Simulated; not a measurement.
# Cd2Mn4O8, PBE +U: a self-consistent calculation at fixed positions

Program: an electronic-structure code (development build), plane waves with its own PAW datasets. The cell is a known structure type with other elements put in, at an estimated volume. It was generated, and needn't be a real material.

## Input

Lengths are in Å, energies in eV and positions fractional. Keys for the starting density, mixing and convergence are left out.

```yaml
crystal:
  lattice:
    - [0.0, 5.90310258, 0.0]
    - [5.90310258, 0.0, 0.0]
    - [2.95155129, 2.95155129, -4.76416118]
  atoms:
    - { symbol: Cd, position: [0.0, 0.0, 0.0] }
    - { symbol: Cd, position: [0.75, 0.25, 0.5] }
    - { symbol: Mn, position: [0.875, 0.625, 0.75] }
    - { symbol: Mn, position: [0.375, 0.625, 0.25] }
    - { symbol: Mn, position: [0.375, 0.625, 0.75] }
    - { symbol: Mn, position: [0.375, 0.125, 0.25] }
    - { symbol: O, position: [0.613, 0.386, 0.228] }
    - { symbol: O, position: [0.136, 0.409, 0.728] }
    - { symbol: O, position: [0.159, 0.386, 0.228] }
    - { symbol: O, position: [0.136, 0.863, 0.728] }
    - { symbol: O, position: [0.137, 0.864, 0.272] }
    - { symbol: O, position: [0.614, 0.387, 0.772] }
    - { symbol: O, position: [0.591, 0.864, 0.272] }
    - { symbol: O, position: [0.614, 0.841, 0.772] }
kpoints:
  mp_grid: { grid: [4, 4, 4], shift: [0.0, 0.0, 0.5] }
magnetization:
  spin_polarized: true
scf:
  occupations: { method: fermi_dirac }
hamiltonian:
  pseudopotentials: { kind: paw }
  xc: pbe
  hubbard:
    projectors: all-electron-ortho-atomic
    sites: [{ species: Mn, l: d, u_eff: 5.19 }]
basis:
  ecutwfc: 420
```

## Result

- Free energy: -36635.7792 eV per cell, -2616.8414 eV per atom (its zero depends on the PAW datasets)
- Energy extrapolated to zero smearing: -36635.7775 eV per cell
- Valence electrons: 148
- k-points at the start of the run: 32 (the crystal's symmetry wasn't imposed)
- Spin: collinear
- Total spin moment of the cell: about 0.0 μB

Electrons near each atom are the smooth valence density's integral over a sphere (radii in Å: Cd 1.40, Mn 1.40, O 0.95). The spheres may overlap, only waves up to 11 Å⁻¹ are summed, and the values aren't ionic charges. The spin moments are the program's own, from other spheres that don't overlap.

| Atom | Electrons | Spin moment, μB |
|---|---|---|
| Cd 1 | 19.11 | 0.00 |
| Cd 2 | 19.11 | 0.00 |
| Mn 3 | 14.63 | -3.54 |
| Mn 4 | 14.63 | -3.54 |
| Mn 5 | 14.63 | 3.54 |
| Mn 6 | 14.63 | 3.54 |
| O 7 | 5.71 | -0.03 |
| O 8 | 5.71 | -0.03 |
| O 9 | 5.71 | 0.03 |
| O 10 | 5.71 | 0.03 |
| O 11 | 5.71 | -0.03 |
| O 12 | 5.71 | 0.03 |
| O 13 | 5.71 | 0.03 |
| O 14 | 5.71 | -0.03 |

Long-wave Fourier components of the smooth valence density, as its integral over the cell times exp(-iG·r), in electrons:

| h k l | d, Å | Re | Im |
|---|---|---|---|
| 0 1 0 | 5.018 | -4.28 | 4.28 |
| 0 1 1 | 5.018 | -4.28 | -4.28 |
| 1 0 0 | 5.018 | -4.28 | -4.28 |
| 1 0 1 | 5.018 | -4.28 | 4.28 |
| 1 1 0 | 3.140 | 28.4 | 0.00 |
| 1 1 2 | 3.140 | 28.4 | 0.00 |
| 1 -1 1 | 3.140 | 28.4 | 0.00 |
| 1 -1 -1 | 3.140 | 28.4 | 0.00 |
| 0 2 1 | 2.952 | 27.4 | 0.00 |
| 2 0 1 | 2.952 | 27.4 | 0.00 |
| 0 1 2 | 2.797 | 25.9 | -25.9 |
| 0 1 -1 | 2.797 | 25.9 | 25.9 |
| 1 0 2 | 2.797 | 25.9 | 25.9 |
| 1 0 -1 | 2.797 | 25.9 | -25.9 |

This state isn't known to be the ground state.
